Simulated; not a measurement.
# AuCoO2, r2SCAN +U: a self-consistent calculation at fixed positions

Program: an electronic-structure code (development build), plane waves with its own PAW datasets. The cell is a known structure type with other elements put in, then strained and with its atoms displaced. It was generated, and needn't be a real material.

## Input

Lengths are in Å, energies in eV and positions fractional. Keys for the starting density, mixing and convergence are left out.

```yaml
crystal:
  lattice:
    - [1.53988, 2.653487, 0.006607]
    - [-1.464898, 2.610196, -0.012356]
    - [0.014731, -1.761515, 6.386247]
  atoms:
    - { symbol: Au, position: [0.924384, 0.032371, 0.008814] }
    - { symbol: Co, position: [0.455222, 0.52403, 0.530159] }
    - { symbol: O, position: [0.186769, 0.03418, 0.280341] }
    - { symbol: O, position: [0.784072, 0.880908, 0.664245] }
kpoints:
  mp_grid: { grid: [7, 7, 3], shift: [0.0, 0.5, 0.0] }
magnetization:
  spin_polarized: true
scf:
  occupations: { method: cold, width: 0.0215 }
hamiltonian:
  pseudopotentials: { kind: paw }
  xc: r2scan
  hubbard:
    projectors: all-electron-ortho-atomic
    sites: [{ species: Co, l: d, u_eff: 6.31 }]
basis:
  ecutwfc: 500
```

## Result

- Free energy: -19426.9146 eV per cell, -4856.7287 eV per atom (its zero depends on the PAW datasets)
- Energy extrapolated to zero smearing: -19426.9146 eV per cell
- Valence electrons: 48
- k-points at the start of the run: 74
- Spin: collinear
- Total spin moment of the cell: about 2.2 μB

Electrons near each atom are the smooth valence density's integral over a sphere (radii in Å: Au 1.40, Co 1.39, O 0.95). The spheres may overlap, only waves up to 11 Å⁻¹ are summed, and the values aren't ionic charges. The spin moments are the program's own, from other spheres that don't overlap.

| Atom | Electrons | Spin moment, μB |
|---|---|---|
| Au 1 | 18.12 | -0.16 |
| Co 2 | 16.75 | 2.40 |
| O 3 | 5.71 | -0.29 |
| O 4 | 5.79 | 0.00 |

Eigenvalues of the Hubbard occupation matrices (spin up; spin down):

- Co 2 3d: 0.95 0.99 0.99 1.00 1.00; 0.03 0.08 0.12 0.99 1.00

Long-wave Fourier components of the smooth valence density, as its integral over the cell times exp(-iG·r), in electrons:

| h k l | d, Å | Re | Im |
|---|---|---|---|
| 0 0 1 | 6.384 | -2.49 | 1.32 |
| 0 0 2 | 3.192 | 17.6 | -8.47 |
| 1 0 0 | 2.620 | 0.34 | 1.72 |
| 1 1 -1 | 2.607 | 6.37 | 1.03 |
| 0 1 0 | 2.550 | 5.15 | 1.61 |
| 1 0 -1 | 2.540 | 24.6 | 9.52 |
| 1 1 0 | 2.535 | 19.3 | 3.68 |
| 0 1 -1 | 2.496 | 21.6 | -0.96 |
| 1 0 1 | 2.322 | 11.8 | 2.69 |
| 1 1 -2 | 2.308 | 13.7 | 8.41 |
| 0 1 1 | 2.258 | 13.4 | -7.93 |
| 1 1 1 | 2.166 | -7.23 | -0.61 |
| 1 0 -2 | 2.165 | -6.96 | -0.42 |
| 0 1 -2 | 2.150 | -8.35 | -2.49 |

This state isn't known to be the ground state.
